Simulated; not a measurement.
# C2Se4, HSE06: a self-consistent calculation at fixed positions

Program: an electronic-structure code (development build), plane waves with its own PAW datasets. The cell is a known structure type with other elements put in, at an estimated volume. It was generated, and needn't be a real material.

## Input

Lengths are in Å, energies in eV and positions fractional. Keys for the starting density, mixing and convergence are left out.

```yaml
crystal:
  lattice:
    - [3.382751, 2.953624, 0.0]
    - [3.382751, -2.953624, 0.0]
    - [0.0, 0.0, -9.48525]
  atoms:
    - { symbol: C, position: [0.0, 0.0, 0.5] }
    - { symbol: C, position: [0.5, 0.5, 0.0] }
    - { symbol: Se, position: [0.2, 0.8, 0.8719] }
    - { symbol: Se, position: [0.3, 0.7, 0.3719] }
    - { symbol: Se, position: [0.8, 0.2, 0.1281] }
    - { symbol: Se, position: [0.7, 0.3, 0.6281] }
kpoints:
  mp_grid: { grid: [3, 3, 1], shift: [0, 0, 0] }
magnetization:
  spin_polarized: false
scf:
  occupations: { method: gaussian, width: 0.0741 }
hamiltonian:
  pseudopotentials: { kind: paw }
  xc: hse06
basis:
  ecutwfc: 420
```

## Result

The hybrid ran on the mesh above. Its free energy and density were then corrected to a 4×4×2 mesh, by adding the change that a PBE run showed between the two meshes.

- Free energy: -22371.0042 eV per cell, -3728.5007 eV per atom (its zero depends on the PAW datasets)
- Valence electrons: 72
- k-points at the start of the run: 4
- Spin: not polarised

Electrons near each atom are the smooth valence density's integral over a sphere (radii in Å: C 1.06, Se 1.40). The spheres may overlap, only waves up to 11 Å⁻¹ are summed, and the values aren't ionic charges.

| Atom | Electrons |
|---|---|
| C 1 | 3.09 |
| C 2 | 3.09 |
| Se 3 | 14.63 |
| Se 4 | 14.63 |
| Se 5 | 14.63 |
| Se 6 | 14.63 |

Long-wave Fourier components of the smooth valence density, as its integral over the cell times exp(-iG·r), in electrons:

| h k l | d, Å | Re | Im |
|---|---|---|---|
| 0 0 2 | 4.743 | 4.17 | 0.00 |
| 0 1 1 | 4.029 | 5.25 | 0.00 |
| 0 1 -1 | 4.029 | 5.25 | 0.00 |
| 1 0 1 | 4.029 | 5.25 | 0.00 |
| 1 0 -1 | 4.029 | 5.25 | 0.00 |
| 1 1 0 | 3.383 | 50.6 | 0.00 |
| 0 1 2 | 3.245 | -43.0 | 0.00 |
| 0 1 -2 | 3.245 | 43.0 | 0.00 |
| 1 0 2 | 3.245 | 43.0 | 0.00 |
| 1 0 -2 | 3.245 | -43.0 | 0.00 |
| 1 -1 0 | 2.954 | -30.9 | 0.00 |
| 1 -1 1 | 2.820 | 17.3 | 0.00 |
| 1 -1 -1 | 2.820 | -17.3 | 0.00 |
| 1 1 2 | 2.754 | 2.33 | 0.00 |

This state isn't known to be the ground state.
